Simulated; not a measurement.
# Hf2Au, r2SCAN0: a self-consistent calculation at fixed positions

Program: an electronic-structure code (development build), plane waves with its own PAW datasets. The cell is strained, with displaced atoms. It was generated, and needn't be a real material.

## Input

Lengths are in Å, energies in eV and positions fractional. Keys for the starting density, mixing and convergence are left out.

```yaml
crystal:
  lattice:
    - [-0.052423, 3.190633, -0.118678]
    - [3.286492, -0.052423, 0.080488]
    - [1.472475, 1.782256, -5.768623]
  atoms:
    - { symbol: Hf, position: [0.364614, 0.325214, 0.341001] }
    - { symbol: Hf, position: [0.694714, 0.686217, 0.643607] }
    - { symbol: Au, position: [0.01484, 0.017971, 0.003796] }
kpoints:
  mp_grid: { grid: [4, 4, 2], shift: [0, 0, 0] }
magnetization:
  spin_polarized: false
scf:
  occupations: { method: fermi_dirac }
hamiltonian:
  pseudopotentials: { kind: paw }
  xc: r2scan0
basis:
  ecutwfc: 500
```

## Result

The hybrid ran on the mesh above. Its free energy and density were then corrected to a 6×6×3 mesh, by adding the change that an r2SCAN run showed between the two meshes.

- Free energy: -44618.6349 eV per cell, -14872.8783 eV per atom (its zero depends on the PAW datasets)
- Valence electrons: 71
- k-points at the start of the run: 20
- Spin: not polarised

Electrons near each atom are the smooth valence density's integral over a sphere (radii in Å: Hf 1.40, Au 1.40). The spheres may overlap, only waves up to 11 Å⁻¹ are summed, and the values aren't ionic charges.

| Atom | Electrons |
|---|---|
| Hf 1 | 24.07 |
| Hf 2 | 24.03 |
| Au 3 | 17.96 |

Long-wave Fourier components of the smooth valence density, as the integral over the cell of the density times exp(-iG·r), in electrons:

| h k l | d, Å | Re | Im |
|---|---|---|---|
| 0 0 1 | 5.733 | -10.1 | -1.69 |
| 0 1 0 | 3.196 | -2.89 | -0.87 |
| 1 0 1 | 3.126 | -2.15 | 0.57 |
| 0 1 1 | 3.116 | -5.39 | -1.88 |
| 1 0 0 | 3.011 | -5.59 | 2.17 |
| 0 0 2 | 2.866 | 0.59 | -1.59 |
| 0 1 -1 | 2.551 | 40.0 | -3.43 |
| 1 0 2 | 2.539 | 39.6 | -4.07 |
| 0 1 2 | 2.433 | 38.5 | 0.28 |
| 1 0 -1 | 2.362 | 36.8 | -7.28 |
| 1 -1 0 | 2.320 | 36.5 | -4.03 |
| 1 1 1 | 2.252 | 35.3 | -6.68 |
| 1 -1 1 | 2.218 | -9.38 | 1.78 |
| 1 1 2 | 2.110 | -7.75 | -0.01 |

This state isn't known to be the ground state.
